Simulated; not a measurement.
# S4Ca2Pd3, PBE: a self-consistent calculation at fixed positions

Program: an electronic-structure code (development build), plane waves with its own PAW datasets. The cell is a known structure type with other elements put in, at an estimated volume. It was generated, and needn't be a real material.

## Input

Lengths are in Å, energies in eV and positions fractional. Keys for the starting density, mixing and convergence are left out.

```yaml
crystal:
  lattice:
    - [2.988411, 0.0, 5.057159]
    - [2.989602, -6.679558, 0.0]
    - [2.990793, 0.0, -5.057159]
  atoms:
    - { symbol: S, position: [0.557, 0.214, 0.22] }
    - { symbol: S, position: [0.229, 0.214, 0.566] }
    - { symbol: S, position: [0.443, 0.786, 0.78] }
    - { symbol: S, position: [0.771, 0.786, 0.434] }
    - { symbol: Ca, position: [0.163, 0.674, 0.163] }
    - { symbol: Ca, position: [0.837, 0.326, 0.837] }
    - { symbol: Pd, position: [0.5, 0.0, 0.5] }
    - { symbol: Pd, position: [0.0, 0.0, 0.5] }
    - { symbol: Pd, position: [0.5, 0.0, 0.0] }
kpoints:
  mp_grid: { grid: [4, 3, 4], shift: [0.5, 0.0, 0.5] }
magnetization:
  spin_polarized: false
scf:
  occupations: { method: cold, width: 0.0149 }
  lower_state_search: "off"
hamiltonian:
  pseudopotentials: { kind: paw }
  xc: pbe
basis:
  ecutwfc: 420
```

## Result

- Free energy: -28164.2152 eV per cell, -3129.3572 eV per atom (its zero depends on the PAW datasets)
- Energy extrapolated to zero smearing: -28164.2152 eV per cell
- Valence electrons: 98
- k-points at the start of the run: 24
- Spin: not polarised

Electrons near each atom are the smooth valence density's integral over a sphere (radii in Å: S 1.32, Ca 1.40, Pd 1.40). The spheres may overlap, only waves up to 11 Å⁻¹ are summed, and the values aren't ionic charges.

| Atom | Electrons |
|---|---|
| S 1 | 5.74 |
| S 2 | 5.74 |
| S 3 | 5.74 |
| S 4 | 5.74 |
| Ca 5 | 8.24 |
| Ca 6 | 8.24 |
| Pd 7 | 17.97 |
| Pd 8 | 17.90 |
| Pd 9 | 18.02 |

Long-wave Fourier components of the smooth valence density, as its integral over the cell times exp(-iG·r), in electrons:

| h k l | d, Å | Re | Im |
|---|---|---|---|
| 0 1 0 | 6.680 | 45.7 | 0.00 |
| 1 0 -1 | 5.057 | -9.50 | 0.00 |
| 0 0 1 | 4.803 | -13.7 | 0.00 |
| 0 1 1 | 4.803 | -13.7 | 0.00 |
| 1 0 0 | 4.803 | -14.3 | 0.00 |
| 1 1 0 | 4.803 | -14.3 | 0.00 |
| 1 1 -1 | 4.032 | -21.9 | 0.00 |
| 1 -1 -1 | 4.032 | -21.9 | 0.00 |
| 0 1 -1 | 3.368 | -22.0 | 0.00 |
| 0 2 1 | 3.368 | -22.0 | 0.00 |
| 1 2 0 | 3.368 | -21.7 | 0.00 |
| 1 -1 0 | 3.368 | -21.7 | 0.00 |
| 0 2 0 | 3.340 | 19.6 | 0.00 |
| 1 1 1 | 2.990 | 9.62 | 0.00 |

This state isn't known to be the ground state.
